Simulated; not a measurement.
# Br4N2C8, r2SCAN: a self-consistent calculation at fixed positions

Program: an electronic-structure code (development build), plane waves with its own PAW datasets. The cell is disordered. It was generated, and needn't be a real material.

## Input

Lengths are in Å, energies in eV and positions fractional. Keys for the starting density, mixing and convergence are left out.

```yaml
crystal:
  lattice:
    - [6.196932, 0.354962, 0.98794]
    - [-0.613979, 6.019258, -0.16937]
    - [0.60483, -0.422503, 7.698691]
  atoms:
    - { symbol: Br, position: [0.402569, 0.32147, 0.078734] }
    - { symbol: Br, position: [0.823889, 0.300152, 0.740475] }
    - { symbol: Br, position: [0.638266, 0.420815, 0.404539] }
    - { symbol: Br, position: [0.783515, 0.921041, 0.24634] }
    - { symbol: "N", position: [0.846331, 0.739874, 0.888432] }
    - { symbol: "N", position: [0.953491, 0.862067, 0.586847] }
    - { symbol: C, position: [0.317338, 0.166477, 0.639365] }
    - { symbol: C, position: [0.082337, 0.570704, 0.341051] }
    - { symbol: C, position: [0.408592, 0.54561, 0.765409] }
    - { symbol: C, position: [0.106128, 0.170992, 0.39875] }
    - { symbol: C, position: [0.076669, 0.072993, 0.931774] }
    - { symbol: C, position: [0.247412, 0.832509, 0.110003] }
    - { symbol: C, position: [0.528658, 0.934778, 0.837991] }
    - { symbol: C, position: [0.364565, 0.800099, 0.461059] }
kpoints:
  mp_grid: { grid: [3, 3, 3], shift: [0.5, 0.0, 0.5] }
magnetization:
  spin_polarized: false
scf:
  occupations: { method: fermi_dirac }
  lower_state_search: "off"
hamiltonian:
  pseudopotentials: { kind: paw }
  xc: r2scan
basis:
  ecutwfc: 500
```

## Result

- Free energy: -13893.5284 eV per cell, -992.3949 eV per atom (its zero depends on the PAW datasets)
- Energy extrapolated to zero smearing: -13893.3458 eV per cell
- Valence electrons: 70
- k-points at the start of the run: 14
- Spin: not polarised

Electrons near each atom are the smooth valence density's integral over a sphere (radii in Å: Br 1.40, N 1.02, C 1.06). The spheres may overlap, only waves up to 11 Å⁻¹ are summed, and the values aren't ionic charges.

| Atom | Electrons |
|---|---|
| Br 1 | 5.82 |
| Br 2 | 5.77 |
| Br 3 | 5.83 |
| Br 4 | 5.79 |
| N 5 | 4.06 |
| N 6 | 4.08 |
| C 7 | 2.85 |
| C 8 | 2.83 |
| C 9 | 2.81 |
| C 10 | 2.82 |
| C 11 | 2.82 |
| C 12 | 2.84 |
| C 13 | 2.82 |
| C 14 | 2.82 |

Long-wave Fourier components of the smooth valence density, as its integral over the cell times exp(-iG·r), in electrons:

| h k l | d, Å | Re | Im |
|---|---|---|---|
| 0 0 1 | 7.501 | -2.66 | 1.70 |
| 1 0 0 | 6.114 | 1.22 | 1.04 |
| 0 1 0 | 6.026 | 4.30 | 0.11 |
| 1 0 1 | 5.375 | -5.37 | -1.04 |
| 0 1 -1 | 4.896 | 0.82 | -0.25 |
| 0 1 1 | 4.522 | 4.07 | 1.67 |
| 1 -1 0 | 4.354 | 8.55 | -4.90 |
| 1 0 -1 | 4.286 | 0.11 | -1.31 |
| 1 1 0 | 4.232 | 3.97 | 2.95 |
| 1 -1 1 | 4.188 | 3.50 | 0.49 |
| 1 1 1 | 3.855 | 0.42 | 3.02 |
| 0 0 2 | 3.750 | -1.81 | 5.77 |
| 1 0 2 | 3.580 | -6.27 | -5.08 |
| 1 1 -1 | 3.537 | -7.52 | 3.75 |

This state isn't known to be the ground state.
